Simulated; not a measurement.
# Au4Os2, PBE: a self-consistent calculation at fixed positions

Program: an electronic-structure code (development build), plane waves with its own PAW datasets. The cell is a known structure type with other elements put in, then strained and with its atoms displaced. It was generated, and needn't be a real material.

## Input

Lengths are in Å, energies in eV and positions fractional. Keys for the starting density, mixing and convergence are left out.

```yaml
crystal:
  lattice:
    - [5.346055, 0.002823, 0.001339]
    - [0.003177, 6.0228, -0.000692]
    - [0.000724, -0.000332, 2.890886]
  atoms:
    - { symbol: Au, position: [0.148755, 0.37287, 0.02237] }
    - { symbol: Au, position: [0.833539, 0.653584, 0.993119] }
    - { symbol: Au, position: [0.692448, 0.105077, 0.495995] }
    - { symbol: Au, position: [0.327601, 0.842042, 0.507464] }
    - { symbol: Os, position: [0.040678, 0.018262, 0.972079] }
    - { symbol: Os, position: [0.523047, 0.486383, 0.525244] }
kpoints:
  mp_grid: { grid: [4, 3, 6], shift: [0.5, 0.0, 0.0] }
magnetization:
  spin_polarized: false
scf:
  occupations: { method: fermi_dirac }
  lower_state_search: "off"
hamiltonian:
  pseudopotentials: { kind: paw }
  xc: pbe
basis:
  ecutwfc: 420
```

## Result

- Free energy: -75354.1642 eV per cell, -12559.0274 eV per atom (its zero depends on the PAW datasets)
- Energy extrapolated to zero smearing: -75354.0447 eV per cell
- Valence electrons: 108
- k-points at the start of the run: 36
- Spin: not polarised

Electrons near each atom are the smooth valence density's integral over a sphere (radii in Å: Au 1.40, Os 1.40). The spheres may overlap, only waves up to 11 Å⁻¹ are summed, and the values aren't ionic charges.

| Atom | Electrons |
|---|---|
| Au 1 | 18.51 |
| Au 2 | 18.49 |
| Au 3 | 18.39 |
| Au 4 | 18.55 |
| Os 5 | 15.87 |
| Os 6 | 15.39 |

Long-wave Fourier components of the smooth valence density, as its integral over the cell times exp(-iG·r), in electrons:

| h k l | d, Å | Re | Im |
|---|---|---|---|
| 0 1 0 | 6.023 | 1.12 | 2.72 |
| 1 0 0 | 5.346 | 4.08 | 0.39 |
| 1 1 0 | 4.000 | 4.92 | -2.91 |
| 1 -1 0 | 3.996 | 4.56 | 3.06 |
| 0 2 0 | 3.011 | 11.7 | -0.43 |
| 0 0 1 | 2.891 | -0.15 | 2.08 |
| 2 0 0 | 2.673 | -7.39 | -5.37 |
| 1 2 0 | 2.625 | 32.2 | -0.29 |
| 1 -2 0 | 2.623 | -34.5 | 4.93 |
| 0 1 -1 | 2.606 | -9.48 | -2.29 |
| 0 1 1 | 2.606 | -12.8 | -0.44 |
| 1 0 1 | 2.543 | 32.5 | -3.40 |
| 1 0 -1 | 2.542 | 33.9 | -2.11 |
| 2 1 0 | 2.444 | -28.5 | -3.68 |

This state isn't known to be the ground state.
